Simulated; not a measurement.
# Sr8S7C, PBE: a self-consistent calculation at fixed positions

Program: an electronic-structure code (development build), plane waves with its own PAW datasets. The cell is a crystal's, with a point defect. It was generated, and needn't be a real material.

## Input

Lengths are in Å, energies in eV and positions fractional. Keys for the starting density, mixing and convergence are left out.

```yaml
crystal:
  lattice:
    - [0.0, 5.97989796, 5.97989796]
    - [5.97989796, 0.0, 5.97989796]
    - [5.97989796, 5.97989796, 0.0]
  atoms:
    - { symbol: Sr, position: [0.0, 0.0, 0.0], spin: 0.6 }
    - { symbol: Sr, position: [0.0, 0.0, 0.5], spin: 0.6 }
    - { symbol: Sr, position: [0.0, 0.5, 0.0], spin: 0.6 }
    - { symbol: Sr, position: [0.0, 0.5, 0.5], spin: 0.6 }
    - { symbol: Sr, position: [0.5, 0.0, 0.0], spin: 0.6 }
    - { symbol: Sr, position: [0.5, 0.0, 0.5], spin: 0.6 }
    - { symbol: Sr, position: [0.5, 0.5, 0.0], spin: 0.6 }
    - { symbol: Sr, position: [0.5, 0.5, 0.5], spin: 0.6 }
    - { symbol: S, position: [0.25, 0.25, 0.25], spin: 0.6 }
    - { symbol: S, position: [0.25, 0.25, 0.75], spin: 0.6 }
    - { symbol: S, position: [0.25, 0.75, 0.25], spin: 0.6 }
    - { symbol: S, position: [0.25, 0.75, 0.75], spin: 0.6 }
    - { symbol: S, position: [0.75, 0.25, 0.25], spin: 0.6 }
    - { symbol: S, position: [0.75, 0.25, 0.75], spin: 0.6 }
    - { symbol: S, position: [0.75, 0.75, 0.25], spin: 0.6 }
    - { symbol: C, position: [0.75, 0.75, 0.75], spin: -0.82 }
kpoints:
  mp_grid: { grid: [3, 3, 3], shift: [0.0, 0.0, 0.0] }
magnetization:
  spin_polarized: true
scf:
  occupations: { method: fermi_dirac }
  lower_state_search: "off"
hamiltonian:
  pseudopotentials: { kind: paw }
  xc: pbe
basis:
  ecutwfc: 420
total_charge: -1
```

## Result

- Free energy: -34938.6360 eV per cell, -2183.6647 eV per atom (its zero depends on the PAW datasets)
- Valence electrons: 127
- Spin: collinear
- Total spin moment of the cell: about -1.0 μB

Electrons near each atom are the smooth valence density's integral over a sphere (radii in Å: Sr 1.40, S 1.32, C 1.06). The spheres may overlap, only waves up to 11 Å⁻¹ are summed, and the values aren't ionic charges. The spin moments are the program's own, from other spheres that don't overlap.

| Atom | Electrons | Spin moment, μB |
|---|---|---|
| Sr 1 | 8.07 | 0.00 |
| Sr 2 | 8.07 | -0.01 |
| Sr 3 | 8.07 | -0.01 |
| Sr 4 | 8.07 | -0.01 |
| Sr 5 | 8.07 | -0.01 |
| Sr 6 | 8.07 | -0.01 |
| Sr 7 | 8.07 | -0.01 |
| Sr 8 | 8.07 | 0.00 |
| S 9 | 5.40 | -0.01 |
| S 10 | 5.40 | -0.01 |
| S 11 | 5.40 | -0.01 |
| S 12 | 5.40 | -0.01 |
| S 13 | 5.40 | -0.01 |
| S 14 | 5.40 | -0.01 |
| S 15 | 5.40 | -0.01 |
| C 16 | 3.28 | -0.74 |

Long-wave Fourier components of the smooth valence density, as its integral over the cell times exp(-iG·r), in electrons:

| h k l | d, Å | Re | Im |
|---|---|---|---|
| 0 0 1 | 6.905 | 0.00 | -1.34 |
| 0 1 0 | 6.905 | 0.00 | -1.34 |
| 1 0 0 | 6.905 | 0.00 | -1.34 |
| 1 1 1 | 6.905 | 0.00 | 1.34 |
| 0 1 1 | 5.980 | 1.18 | 0.00 |
| 1 0 1 | 5.980 | 1.18 | 0.00 |
| 1 1 0 | 5.980 | 1.18 | 0.00 |
| 0 1 -1 | 4.228 | -0.87 | 0.00 |
| 1 0 -1 | 4.228 | -0.87 | 0.00 |
| 1 1 2 | 4.228 | -0.87 | 0.00 |
| 1 2 1 | 4.228 | -0.87 | 0.00 |
| 1 -1 0 | 4.228 | -0.87 | 0.00 |
| 2 1 1 | 4.228 | -0.87 | 0.00 |
| 0 1 2 | 3.606 | 0.00 | 0.67 |

This state isn't known to be the ground state.
